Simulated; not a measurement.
# Dy4Ge4Ti4, r2SCAN: a self-consistent calculation at fixed positions

Program: an electronic-structure code (development build), plane waves with its own PAW datasets. The cell is a known structure type with other elements put in, at an estimated volume. It was generated, and needn't be a real material.

## Input

Lengths are in Å, energies in eV and positions fractional. Keys for the starting density, mixing and convergence are left out.

```yaml
crystal:
  lattice:
    - [6.99870316, 0.0, 0.0]
    - [0.0, 4.08937331, 0.0]
    - [0.0, 0.0, 8.03725888]
  atoms:
    - { symbol: Dy, position: [0.523, 0.25, 0.322] }
    - { symbol: Dy, position: [0.977, 0.75, 0.822] }
    - { symbol: Dy, position: [0.023, 0.25, 0.178] }
    - { symbol: Dy, position: [0.477, 0.75, 0.678] }
    - { symbol: Ge, position: [0.768, 0.25, 0.624] }
    - { symbol: Ge, position: [0.732, 0.75, 0.124] }
    - { symbol: Ge, position: [0.268, 0.25, 0.876] }
    - { symbol: Ge, position: [0.232, 0.75, 0.376] }
    - { symbol: Ti, position: [0.145, 0.25, 0.562] }
    - { symbol: Ti, position: [0.355, 0.75, 0.062] }
    - { symbol: Ti, position: [0.645, 0.25, 0.938] }
    - { symbol: Ti, position: [0.855, 0.75, 0.438] }
kpoints:
  mp_grid: { grid: [3, 5, 3], shift: [0.5, 0.0, 0.5] }
magnetization:
  spin_polarized: false
scf:
  occupations: { method: fermi_dirac, width: 0.0227 }
  lower_state_search: standard
hamiltonian:
  pseudopotentials: { kind: paw }
  xc: r2scan
basis:
  ecutwfc: 500
```

## Result

- Free energy: -69688.9202 eV per cell, -5807.4100 eV per atom (its zero depends on the PAW datasets)
- Energy extrapolated to zero smearing: -69688.8801 eV per cell
- Valence electrons: 184
- k-points at the start of the run: 12
- Spin: not polarised

Electrons near each atom are the smooth valence density's integral over a sphere (radii in Å: Dy 1.40, Ge 1.40, Ti 1.40). The spheres may overlap, only waves up to 11 Å⁻¹ are summed, and the values aren't ionic charges.

| Atom | Electrons |
|---|---|
| Dy 1 | 17.95 |
| Dy 2 | 17.95 |
| Dy 3 | 17.95 |
| Dy 4 | 17.95 |
| Ge 5 | 13.34 |
| Ge 6 | 13.34 |
| Ge 7 | 13.34 |
| Ge 8 | 13.34 |
| Ti 9 | 10.94 |
| Ti 10 | 10.94 |
| Ti 11 | 10.94 |
| Ti 12 | 10.94 |

Long-wave Fourier components of the smooth valence density, as its integral over the cell times exp(-iG·r), in electrons:

| h k l | d, Å | Re | Im |
|---|---|---|---|
| 1 0 1 | 5.278 | 2.43 | 0.00 |
| 1 0 -1 | 5.278 | 2.43 | 0.00 |
| 0 0 2 | 4.019 | -11.3 | 0.00 |
| 0 1 1 | 3.645 | -8.33 | 0.00 |
| 0 1 -1 | 3.645 | 8.33 | 0.00 |
| 2 0 0 | 3.499 | 4.26 | 0.00 |
| 1 0 2 | 3.485 | 17.8 | 0.00 |
| 1 0 -2 | 3.485 | -17.8 | 0.00 |
| 1 1 1 | 3.233 | -9.60 | 0.00 |
| 1 1 -1 | 3.233 | -9.60 | 0.00 |
| 1 -1 1 | 3.233 | 9.60 | 0.00 |
| 1 -1 -1 | 3.233 | 9.60 | 0.00 |
| 2 0 1 | 3.208 | -8.73 | 0.00 |
| 2 0 -1 | 3.208 | 8.73 | 0.00 |

This state isn't known to be the ground state.
